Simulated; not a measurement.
# Ho2B4C4, LDA: a self-consistent calculation at fixed positions

Program: an electronic-structure code (development build), plane waves with its own PAW datasets. The cell is a slab in vacuum. It was generated, and needn't be a real material.

## Input

Lengths are in Å, energies in eV and positions fractional. Keys for the starting density, mixing and convergence are left out.

```yaml
crystal:
  lattice:
    - [5.262032, 0.0, 0.0]
    - [-0.065886, -3.539193, 0.0]
    - [0.0, 0.0, 16.067555]
  atoms:
    - { symbol: Ho, position: [0.020887, 0.063836, 0.250278], spin: 4.0 }
    - { symbol: Ho, position: [0.490494, 0.059806, 0.084612], spin: 4.0 }
    - { symbol: B, position: [0.374162, 0.61101, 0.189177] }
    - { symbol: B, position: [0.138898, 0.505398, 0.04612] }
    - { symbol: B, position: [0.615745, 0.567316, 0.294758] }
    - { symbol: B, position: [0.86832, 0.541413, 0.131052] }
    - { symbol: C, position: [0.174101, 0.5539, 0.135037] }
    - { symbol: C, position: [0.323486, 0.604416, 0.292379] }
    - { symbol: C, position: [0.80353, 0.502585, 0.013877] }
    - { symbol: C, position: [0.643096, 0.59005, 0.183137] }
kpoints:
  mp_grid: { grid: [4, 5, 1], shift: [0.0, 0.5, 0.0] }
magnetization:
  spin_polarized: true
scf:
  occupations: { method: fermi_dirac }
hamiltonian:
  pseudopotentials: { kind: paw }
  xc: lda
basis:
  ecutwfc: 420
```

## Result

- Free energy: -23762.6312 eV per cell, -2376.2631 eV per atom (its zero depends on the PAW datasets)
- Energy extrapolated to zero smearing: -23762.2515 eV per cell
- Valence electrons: 70
- k-points at the start of the run: 11
- Spin: collinear
- Total spin moment of the cell: about 6.9 μB

Electrons near each atom are the smooth valence density's integral over a sphere (radii in Å: Ho 1.40, B 1.15, C 1.06). The spheres may overlap, only waves up to 11 Å⁻¹ are summed, and the values aren't ionic charges. The spin moments are the program's own, from other spheres that don't overlap.

| Atom | Electrons | Spin moment, μB |
|---|---|---|
| Ho 1 | 18.96 | 3.55 |
| Ho 2 | 19.11 | 3.52 |
| B 3 | 4.42 | 0.00 |
| B 4 | 3.16 | -0.02 |
| B 5 | 2.90 | -0.01 |
| B 6 | 3.61 | 0.00 |
| C 7 | 4.61 | 0.00 |
| C 8 | 3.89 | 0.02 |
| C 9 | 3.38 | -0.03 |
| C 10 | 4.39 | 0.00 |

Long-wave Fourier components of the smooth valence density, as its integral over the cell times exp(-iG·r), in electrons:

| h k l | d, Å | Re | Im |
|---|---|---|---|
| 0 0 1 | 16.068 | 29.8 | -50.1 |
| 0 0 2 | 8.034 | -14.6 | -26.5 |
| 0 0 3 | 5.356 | -1.46 | -0.02 |
| 1 0 0 | 5.261 | -1.44 | -3.79 |
| 1 0 1 | 5.000 | -15.7 | -4.01 |
| 1 0 -1 | 5.000 | -6.31 | 5.44 |
| 1 0 2 | 4.401 | -18.7 | 16.2 |
| 1 0 -2 | 4.401 | -16.9 | -7.43 |
| 0 0 4 | 4.017 | 8.17 | -14.7 |
| 1 0 3 | 3.753 | 2.04 | 26.3 |
| 1 0 -3 | 3.753 | 0.06 | -24.5 |
| 0 1 0 | 3.539 | 11.6 | -4.85 |
| 0 1 1 | 3.456 | 1.54 | -13.3 |
| 0 1 -1 | 3.456 | 7.25 | 6.56 |

This state isn't known to be the ground state. An open f shell has many self-consistent states, and a run often ends in a higher one.
